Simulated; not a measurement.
# In4Sr2As4, PBE: a self-consistent calculation at fixed positions

Program: an electronic-structure code (development build), plane waves with its own PAW datasets. The cell is a crystal's, with a point defect. It was generated, and needn't be a real material.

## Input

Lengths are in Å, energies in eV and positions fractional. Keys for the starting density, mixing and convergence are left out.

```yaml
crystal:
  lattice:
    - [2.131256, 3.62372, 0.098262]
    - [-2.140649, 3.629143, 0.023983]
    - [0.318602, 0.302727, 18.00487]
  atoms:
    - { symbol: In, position: [0.307268, 0.31513, 0.186475] }
    - { symbol: In, position: [0.702175, 0.662181, 0.680836] }
    - { symbol: In, position: [0.391181, 0.373484, 0.322843] }
    - { symbol: In, position: [0.654751, 0.650005, 0.82988] }
    - { symbol: Sr, position: [0.037521, 0.972064, 0.006094] }
    - { symbol: As, position: [0.073073, 0.9127, 0.510583] }
    - { symbol: As, position: [0.359242, 0.304421, 0.61174] }
    - { symbol: Sr, position: [0.672347, 0.713671, 0.115678] }
    - { symbol: As, position: [0.339098, 0.350248, 0.900702] }
    - { symbol: As, position: [0.674665, 0.717589, 0.382997] }
kpoints:
  mp_grid: { grid: [5, 5, 1], shift: [0.5, 0.5, 0.5] }
magnetization:
  spin_polarized: false
scf:
  occupations: { method: fermi_dirac }
  lower_state_search: "off"
hamiltonian:
  pseudopotentials: { kind: paw }
  xc: pbe
basis:
  ecutwfc: 420
```

## Result

- Free energy: -48900.2080 eV per cell, -4890.0208 eV per atom (its zero depends on the PAW datasets)
- Energy extrapolated to zero smearing: -48900.0993 eV per cell
- Valence electrons: 132
- k-points at the start of the run: 13
- Spin: not polarised

Electrons near each atom are the smooth valence density's integral over a sphere (radii in Å: In 1.40, Sr 1.40, As 1.40). The spheres may overlap, only waves up to 11 Å⁻¹ are summed, and the values aren't ionic charges.

| Atom | Electrons |
|---|---|
| In 1 | 11.78 |
| In 2 | 11.49 |
| In 3 | 11.59 |
| In 4 | 11.50 |
| Sr 5 | 8.17 |
| As 6 | 13.50 |
| As 7 | 13.91 |
| Sr 8 | 8.41 |
| As 9 | 14.12 |
| As 10 | 13.95 |

Long-wave Fourier components of the smooth valence density, as the integral over the cell of the density times exp(-iG·r), in electrons:

| h k l | d, Å | Re | Im |
|---|---|---|---|
| 0 0 1 | 17.989 | -7.99 | 1.97 |
| 0 0 2 | 8.995 | 2.27 | 4.06 |
| 0 0 3 | 5.996 | 1.06 | 11.4 |
| 0 0 4 | 4.497 | -30.4 | 1.33 |
| 0 1 0 | 3.685 | -18.5 | 3.74 |
| 1 0 0 | 3.674 | -23.0 | -7.82 |
| 1 0 1 | 3.633 | -6.58 | -2.36 |
| 1 1 0 | 3.625 | -20.5 | 10.1 |
| 0 1 -1 | 3.619 | -1.79 | -4.82 |
| 0 1 1 | 3.600 | -8.11 | -11.9 |
| 0 0 5 | 3.598 | -1.86 | 4.70 |
| 1 1 1 | 3.577 | 4.01 | 0.01 |
| 1 0 -1 | 3.566 | 3.26 | -1.86 |
| 1 1 -1 | 3.530 | -9.73 | -0.40 |

This state isn't known to be the ground state.
